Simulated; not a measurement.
# DyPd3B, a composed functional: a self-consistent calculation at fixed positions

Program: an electronic-structure code (development build), plane waves with its own PAW datasets. The cell is a known structure type with other elements put in, then strained and with its atoms displaced. It was generated, and needn't be a real material.

## Input

Lengths are in Å, energies in eV and positions fractional. Keys for the starting density, mixing and convergence are left out.

```yaml
crystal:
  lattice:
    - [4.122145, 0.016873, 0.015445]
    - [0.016873, 4.155304, 0.0131]
    - [0.015445, 0.0131, 4.173767]
  atoms:
    - { symbol: Dy, position: [0.011311, 0.023218, 0.991373], spin: 3.5 }
    - { symbol: Pd, position: [0.003965, 0.48661, 0.480243], spin: 0.7 }
    - { symbol: Pd, position: [0.50921, 0.003528, 0.481243], spin: 0.7 }
    - { symbol: Pd, position: [0.523427, 0.500171, 0.993443], spin: -0.7 }
    - { symbol: B, position: [0.489767, 0.492995, 0.500229] }
  symmetry: { detect: false, time_reversal: true }
kpoints:
  mp_grid: { grid: [3, 3, 3], shift: [0, 0, 0] }
magnetization:
  spin_polarized: true
scf:
  occupations: { method: fermi_dirac, width: 0.0347 }
hamiltonian:
  pseudopotentials: { kind: paw }
  xc: { exchange: pbe, correlation: pbe, exx: { coeff: 0.099 } }
basis:
  ecutwfc: 420
```

## Result

The hybrid ran on the mesh above. Its free energy and density were then corrected to a 5×4×4 mesh, by adding the change that a PBE run showed between the two meshes.

- Free energy: -31684.0542 eV per cell, -6336.8108 eV per atom (its zero depends on the PAW datasets)
- Valence electrons: 77
- k-points at the start of the run: 14
- Spin: collinear
- Total spin moment of the cell: about 5.6 μB

Electrons near each atom are the smooth valence density's integral over a sphere (radii in Å: Dy 1.40, Pd 1.40, B 1.15). The spheres may overlap, only waves up to 11 Å⁻¹ are summed, and the values aren't ionic charges. The spin moments are the program's own, from other spheres that don't overlap.

| Atom | Electrons | Spin moment, μB |
|---|---|---|
| Dy 1 | 17.85 | 4.90 |
| Pd 2 | 17.73 | 0.08 |
| Pd 3 | 17.70 | 0.09 |
| Pd 4 | 17.69 | 0.09 |
| B 5 | 3.44 | 0.06 |

Long-wave Fourier components of the smooth valence density, as its integral over the cell times exp(-iG·r), in electrons:

| h k l | d, Å | Re | Im |
|---|---|---|---|
| 0 0 1 | 4.174 | -0.86 | -2.03 |
| 0 1 0 | 4.155 | -1.14 | -3.81 |
| 1 0 0 | 4.122 | -0.88 | 1.34 |
| 0 1 1 | 2.954 | 1.92 | -0.27 |
| 1 0 1 | 2.944 | 2.25 | 0.65 |
| 1 1 0 | 2.938 | 1.78 | -3.96 |
| 0 1 -1 | 2.936 | 1.99 | -0.74 |
| 1 0 -1 | 2.922 | 2.19 | 0.43 |
| 1 -1 0 | 2.914 | 2.06 | 0.95 |
| 1 1 1 | 2.414 | 37.6 | -0.72 |
| 1 1 -1 | 2.392 | 36.8 | -7.10 |
| 1 -1 1 | 2.390 | 37.4 | 1.24 |
| 1 -1 -1 | 2.389 | 37.0 | -5.15 |
| 0 0 2 | 2.087 | 32.5 | 5.37 |

This state isn't known to be the ground state. An open f shell has many self-consistent states, and a run often ends in a higher one.
